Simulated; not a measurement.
# Co4Al2OsGd3, LDA: a self-consistent calculation at fixed positions

Program: an electronic-structure code (development build), plane waves with its own PAW datasets. The cell is a crystal's, with a point defect. It was generated, and needn't be a real material.

## Input

Lengths are in Å, energies in eV and positions fractional. Keys for the starting density, mixing and convergence are left out.

```yaml
crystal:
  lattice:
    - [-2.122918, 2.732801, 4.275821]
    - [6.011861, 2.549266, 4.222674]
    - [1.999774, 2.681546, -4.301943]
  atoms:
    - { symbol: Co, position: [0.469586, 0.256776, 0.718085] }
    - { symbol: Co, position: [0.971968, 0.757196, 0.71878] }
    - { symbol: Co, position: [0.025629, 0.245263, 0.271813] }
    - { symbol: Co, position: [0.515625, 0.747688, 0.258437] }
    - { symbol: Al, position: [0.996182, 0.999223, 0.999518] }
    - { symbol: Al, position: [0.501069, 0.504358, 0.000487] }
    - { symbol: Os, position: [0.904545, 0.404236, 0.713647] }
    - { symbol: Gd, position: [0.394191, 0.89999, 0.703202] }
    - { symbol: Gd, position: [0.599159, 0.102395, 0.302147] }
    - { symbol: Gd, position: [0.094824, 0.602729, 0.301452] }
kpoints:
  mp_grid: { grid: [4, 3, 4], shift: [0.5, 0.5, 0.0] }
magnetization:
  spin_polarized: false
scf:
  occupations: { method: fermi_dirac }
  lower_state_search: "off"
hamiltonian:
  pseudopotentials: { kind: paw }
  xc: lda
basis:
  ecutwfc: 420
```

## Result

- Free energy: -59755.4807 eV per cell, -5975.5481 eV per atom (its zero depends on the PAW datasets)
- Energy extrapolated to zero smearing: -59754.1615 eV per cell
- Valence electrons: 144
- k-points at the start of the run: 24
- Spin: not polarised

Electrons near each atom are the smooth valence density's integral over a sphere (radii in Å: Co 1.39, Al 1.40, Os 1.40, Gd 1.40). The spheres may overlap, only waves up to 11 Å⁻¹ are summed, and the values aren't ionic charges.

| Atom | Electrons |
|---|---|
| Co 1 | 16.61 |
| Co 2 | 16.68 |
| Co 3 | 16.62 |
| Co 4 | 16.69 |
| Al 5 | 2.27 |
| Al 6 | 2.19 |
| Os 7 | 14.30 |
| Gd 8 | 15.94 |
| Gd 9 | 15.89 |
| Gd 10 | 15.88 |

Long-wave Fourier components of the smooth valence density, as its integral over the cell times exp(-iG·r), in electrons:

| h k l | d, Å | Re | Im |
|---|---|---|---|
| 0 1 0 | 7.303 | 1.45 | 1.40 |
| 1 0 -1 | 4.697 | -1.28 | 1.43 |
| 0 0 1 | 4.593 | -21.3 | -1.33 |
| 1 1 0 | 4.551 | -21.2 | 1.30 |
| 1 0 0 | 4.442 | -0.52 | -2.33 |
| 0 1 1 | 4.288 | -1.81 | 1.21 |
| 1 1 -1 | 4.275 | 18.4 | -4.18 |
| 1 -1 -1 | 3.690 | -39.1 | 0.31 |
| 0 2 0 | 3.652 | -38.6 | -0.61 |
| 0 1 -1 | 3.582 | -0.14 | -0.03 |
| 1 2 0 | 3.463 | 1.98 | -0.24 |
| 1 -1 0 | 3.322 | -32.7 | -0.80 |
| 0 2 1 | 3.181 | -37.3 | 2.59 |
| 1 2 -1 | 3.138 | -0.38 | -0.26 |

This state isn't known to be the ground state.
